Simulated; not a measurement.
# Cs2Y2Zn2Te5Sn, r2SCAN: a self-consistent calculation at fixed positions

Program: an electronic-structure code (development build), plane waves with its own PAW datasets. The cell is a crystal's, with a point defect. It was generated, and needn't be a real material.

## Input

Lengths are in Å, energies in eV and positions fractional. Keys for the starting density, mixing and convergence are left out.

```yaml
crystal:
  lattice:
    - [4.323982, 0.041402, 0.018935]
    - [2.083123, -8.375925, -0.003821]
    - [-0.050119, -0.018465, -11.380721]
  atoms:
    - { symbol: Cs, position: [0.707886, 0.506751, 0.758243] }
    - { symbol: Cs, position: [0.256188, 0.493904, 0.248772] }
    - { symbol: "Y", position: [0.975643, 0.996676, 0.009978] }
    - { symbol: "Y", position: [0.971629, 0.008383, 0.493977] }
    - { symbol: Zn, position: [0.45787, 0.083915, 0.752866] }
    - { symbol: Zn, position: [0.576571, 0.930647, 0.241974] }
    - { symbol: Te, position: [0.365852, 0.266066, 0.930081] }
    - { symbol: Te, position: [0.633842, 0.753477, 0.444089] }
    - { symbol: Te, position: [0.56349, 0.764558, 0.057286] }
    - { symbol: Te, position: [0.383711, 0.254276, 0.553481] }
    - { symbol: Sn, position: [0.996234, 0.911286, 0.746173] }
    - { symbol: Te, position: [0.925676, 0.13019, 0.231349] }
kpoints:
  mp_grid: { grid: [4, 2, 2], shift: [0.0, 0.5, 0.5] }
magnetization:
  spin_polarized: false
scf:
  occupations: { method: methfessel_paxton, width: 0.2713 }
  lower_state_search: "off"
hamiltonian:
  pseudopotentials: { kind: paw }
  xc: r2scan
basis:
  ecutwfc: 500
```

## Result

- Free energy: -66766.9453 eV per cell, -5563.9121 eV per atom (its zero depends on the PAW datasets)
- Energy extrapolated to zero smearing: -66766.9358 eV per cell
- Valence electrons: 158
- k-points at the start of the run: 8
- Spin: not polarised

Electrons near each atom are the smooth valence density's integral over a sphere (radii in Å: Cs 1.40, Y 1.40, Zn 1.40, Te 1.40, Sn 1.40). The spheres may overlap, only waves up to 11 Å⁻¹ are summed, and the values aren't ionic charges.

| Atom | Electrons |
|---|---|
| Cs 1 | 6.70 |
| Cs 2 | 6.70 |
| Y 3 | 8.88 |
| Y 4 | 8.80 |
| Zn 5 | 11.40 |
| Zn 6 | 11.29 |
| Te 7 | 14.22 |
| Te 8 | 14.18 |
| Te 9 | 14.29 |
| Te 10 | 14.21 |
| Sn 11 | 12.37 |
| Te 12 | 14.32 |

Long-wave Fourier components of the smooth valence density, as its integral over the cell times exp(-iG·r), in electrons:

| h k l | d, Å | Re | Im |
|---|---|---|---|
| 0 0 1 | 11.380 | 2.08 | -1.91 |
| 0 1 0 | 8.396 | 45.2 | -5.17 |
| 0 1 1 | 6.766 | 14.5 | -1.79 |
| 0 1 -1 | 6.746 | -12.3 | 1.68 |
| 0 0 2 | 5.690 | -1.90 | -2.43 |
| 0 1 2 | 4.717 | -8.79 | -0.38 |
| 0 1 -2 | 4.704 | -10.2 | 10.3 |
| 1 0 0 | 4.206 | -20.4 | 6.45 |
| 0 2 0 | 4.198 | -8.67 | 1.76 |
| 1 1 0 | 4.168 | -14.7 | 6.41 |
| 1 0 -1 | 3.957 | -14.9 | -1.18 |
| 0 2 1 | 3.942 | -3.18 | 5.14 |
| 0 2 -1 | 3.934 | 5.87 | 0.15 |
| 1 0 1 | 3.933 | 12.5 | -6.02 |

This state isn't known to be the ground state.
